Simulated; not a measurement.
# K2Br2F8, a composed functional: a self-consistent calculation at fixed positions

Program: an electronic-structure code (development build), plane waves with its own PAW datasets. The cell is strained, with displaced atoms. It was generated, and needn't be a real material.

## Input

Lengths are in Å, energies in eV and positions fractional. Keys for the starting density, mixing and convergence are left out.

```yaml
crystal:
  lattice:
    - [-0.043295, 6.2962, -0.004143]
    - [6.308286, -0.043295, 0.006298]
    - [3.126832, 3.130177, -5.675551]
  atoms:
    - { symbol: K, position: [0.997929, 0.00312, 0.994223] }
    - { symbol: K, position: [0.510052, 0.505972, 0.993782] }
    - { symbol: Br, position: [0.737058, 0.264907, 0.493594] }
    - { symbol: Br, position: [0.262333, 0.749317, 0.500061] }
    - { symbol: F, position: [0.821376, 0.295794, 0.709208] }
    - { symbol: F, position: [0.306852, 0.478325, 0.697005] }
    - { symbol: F, position: [0.468297, 0.979767, 0.703685] }
    - { symbol: F, position: [0.977851, 0.793911, 0.712985] }
    - { symbol: F, position: [0.707443, 0.521811, 0.277014] }
    - { symbol: F, position: [0.182815, 0.693136, 0.302392] }
    - { symbol: F, position: [0.006648, 0.198448, 0.292003] }
    - { symbol: F, position: [0.516562, 0.033018, 0.278865] }
kpoints:
  mp_grid: { grid: [3, 3, 3], shift: [0.0, 0.0, 0.0] }
magnetization:
  spin_polarized: false
scf:
  occupations: { method: fermi_dirac }
  lower_state_search: "off"
hamiltonian:
  pseudopotentials: { kind: paw }
  xc: { exchange: rpw86, correlation: vwn5 }
basis:
  ecutwfc: 420
```

## Result

- Free energy: -15454.0829 eV per cell, -1287.8402 eV per atom (its zero depends on the PAW datasets)
- Energy extrapolated to zero smearing: -15453.8567 eV per cell
- Valence electrons: 88
- k-points at the start of the run: 14
- Spin: not polarised

Electrons near each atom are the smooth valence density's integral over a sphere (radii in Å: K 1.40, Br 1.40, F 0.96). The spheres may overlap, only waves up to 11 Å⁻¹ are summed, and the values aren't ionic charges.

| Atom | Electrons |
|---|---|
| K 1 | 7.80 |
| K 2 | 7.80 |
| Br 3 | 6.76 |
| Br 4 | 6.82 |
| F 5 | 6.68 |
| F 6 | 6.71 |
| F 7 | 6.67 |
| F 8 | 6.69 |
| F 9 | 6.73 |
| F 10 | 6.69 |
| F 11 | 6.68 |
| F 12 | 6.69 |

Long-wave Fourier components of the smooth valence density, as its integral over the cell times exp(-iG·r), in electrons:

| h k l | d, Å | Re | Im |
|---|---|---|---|
| 0 0 1 | 5.677 | -9.00 | 0.17 |
| 0 1 0 | 5.519 | -0.73 | -0.45 |
| 0 1 1 | 5.509 | 0.07 | 0.32 |
| 1 0 1 | 5.509 | 1.64 | 2.00 |
| 1 0 0 | 5.503 | 0.84 | 0.71 |
| 1 -1 0 | 4.487 | -10.1 | -0.99 |
| 1 1 1 | 4.426 | -8.02 | -0.82 |
| 1 -1 1 | 3.524 | 20.7 | 0.73 |
| 1 -1 -1 | 3.516 | 22.6 | -1.73 |
| 1 1 0 | 3.491 | 19.7 | -0.75 |
| 1 1 2 | 3.490 | 21.5 | 2.35 |
| 0 1 -1 | 3.248 | 1.39 | -0.23 |
| 1 0 2 | 3.245 | -1.58 | 1.29 |
| 0 1 2 | 3.242 | -0.98 | 1.01 |

This state isn't known to be the ground state.
